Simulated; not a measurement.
# Na16Cl15, r2SCAN: a self-consistent calculation at fixed positions

Program: an electronic-structure code (development build), plane waves with its own PAW datasets. The cell is a crystal's, with a point defect. It was generated, and needn't be a real material.

## Input

Lengths are in Å, energies in eV and positions fractional. Keys for the starting density, mixing and convergence are left out.

```yaml
crystal:
  lattice:
    - [-5.68203683, 5.68203683, 5.68203683]
    - [5.68203683, -5.68203683, 5.68203683]
    - [5.68203683, 5.68203683, -5.68203683]
  atoms:
    - { symbol: Na, position: [0.0, 0.0, 0.0], spin: 0.1667 }
    - { symbol: Na, position: [0.0, 0.25, 0.75], spin: 0.1667 }
    - { symbol: Na, position: [0.0, 0.5, 0.5] }
    - { symbol: Na, position: [0.0, 0.75, 0.25] }
    - { symbol: Na, position: [0.25, 0.0, 0.75], spin: 0.1667 }
    - { symbol: Na, position: [0.25, 0.25, 0.5] }
    - { symbol: Na, position: [0.25, 0.5, 0.25], spin: 0.1667 }
    - { symbol: Na, position: [0.25, 0.75, 0.0] }
    - { symbol: Na, position: [0.5, 0.0, 0.5] }
    - { symbol: Na, position: [0.5, 0.25, 0.25], spin: 0.1667 }
    - { symbol: Na, position: [0.5, 0.5, 0.0], spin: 0.1667 }
    - { symbol: Na, position: [0.5, 0.75, 0.75] }
    - { symbol: Na, position: [0.75, 0.0, 0.25] }
    - { symbol: Na, position: [0.75, 0.25, 0.0] }
    - { symbol: Na, position: [0.75, 0.5, 0.75] }
    - { symbol: Na, position: [0.75, 0.75, 0.5] }
    - { symbol: Cl, position: [0.5, 0.5, 0.5] }
    - { symbol: Cl, position: [0.5, 0.75, 0.25] }
    - { symbol: Cl, position: [0.5, 0.0, 0.0] }
    - { symbol: Cl, position: [0.5, 0.25, 0.75] }
    - { symbol: Cl, position: [0.75, 0.5, 0.25] }
    - { symbol: Cl, position: [0.75, 0.75, 0.0] }
    - { symbol: Cl, position: [0.75, 0.0, 0.75] }
    - { symbol: Cl, position: [0.75, 0.25, 0.5] }
    - { symbol: Cl, position: [0.0, 0.5, 0.0] }
    - { symbol: Cl, position: [0.0, 0.75, 0.75] }
    - { symbol: Cl, position: [0.0, 0.0, 0.5] }
    - { symbol: Cl, position: [0.0, 0.25, 0.25] }
    - { symbol: Cl, position: [0.25, 0.5, 0.75] }
    - { symbol: Cl, position: [0.25, 0.75, 0.5] }
    - { symbol: Cl, position: [0.25, 0.0, 0.25] }
kpoints:
  mp_grid: { grid: [3, 3, 3], shift: [0.5, 0.5, 0.5] }
magnetization:
  spin_polarized: true
scf:
  occupations: { method: gaussian, width: 0.0203 }
hamiltonian:
  pseudopotentials: { kind: paw }
  xc: r2scan
basis:
  ecutwfc: 500
```

## Result

- Free energy: -40132.6711 eV per cell, -1294.6023 eV per atom (its zero depends on the PAW datasets)
- Energy extrapolated to zero smearing: -40132.6711 eV per cell
- Valence electrons: 249
- k-points at the start of the run: 4
- Spin: collinear

Electrons near each atom are the smooth valence density's integral over a sphere (radii in Å: Na 1.40, Cl 1.28). The spheres may overlap, only waves up to 11 Å⁻¹ are summed, and the values aren't ionic charges. The spin moments are the program's own, from other spheres that don't overlap.

| Atom | Electrons | Spin moment, μB |
|---|---|---|
| Na 1 | 8.22 | 0.02 |
| Na 2 | 8.22 | 0.02 |
| Na 3 | 8.23 | 0.00 |
| Na 4 | 8.23 | 0.00 |
| Na 5 | 8.22 | 0.02 |
| Na 6 | 8.23 | 0.00 |
| Na 7 | 8.22 | 0.02 |
| Na 8 | 8.23 | 0.00 |
| Na 9 | 8.23 | 0.00 |
| Na 10 | 8.22 | 0.02 |
| Na 11 | 8.22 | 0.02 |
| Na 12 | 8.23 | 0.00 |
| Na 13 | 8.23 | 0.00 |
| Na 14 | 8.23 | 0.00 |
| Na 15 | 8.23 | 0.00 |
| Na 16 | 8.23 | 0.00 |
| Cl 17 | 6.25 | 0.01 |
| Cl 18 | 6.25 | 0.01 |
| Cl 19 | 6.25 | 0.01 |
| Cl 20 | 6.25 | 0.01 |
| Cl 21 | 6.25 | 0.01 |
| Cl 22 | 6.25 | 0.00 |
| Cl 23 | 6.25 | 0.01 |
| Cl 24 | 6.25 | 0.00 |
| Cl 25 | 6.25 | 0.01 |
| Cl 26 | 6.25 | 0.01 |
| Cl 27 | 6.25 | 0.01 |
| Cl 28 | 6.25 | 0.01 |
| Cl 29 | 6.25 | 0.01 |
| Cl 30 | 6.25 | 0.00 |
| Cl 31 | 6.25 | 0.01 |

Long-wave Fourier components of the smooth valence density, as its integral over the cell times exp(-iG·r), in electrons:

| h k l | d, Å | Re | Im |
|---|---|---|---|
| 1 0 0 | 8.036 | 0.00 | 6.38 |
| 0 0 1 | 8.036 | -6.38 | 0.00 |
| 0 1 0 | 8.036 | 0.00 | 6.38 |
| 0 1 -1 | 8.036 | 0.00 | 6.38 |
| 1 0 -1 | 8.036 | 0.00 | 6.38 |
| 1 -1 0 | 8.036 | -6.38 | 0.00 |
| 1 1 -1 | 5.682 | 5.81 | 0.00 |
| 1 -1 1 | 5.682 | -5.81 | 0.00 |
| 1 -1 -1 | 5.682 | -5.81 | 0.00 |
| 1 0 1 | 4.639 | 0.00 | 5.27 |
| 1 1 0 | 4.639 | 5.27 | 0.00 |
| 1 1 -2 | 4.639 | 5.27 | 0.00 |
| 0 1 1 | 4.639 | 0.00 | 5.27 |
| 0 1 -2 | 4.639 | 0.00 | 5.27 |

This state isn't known to be the ground state.
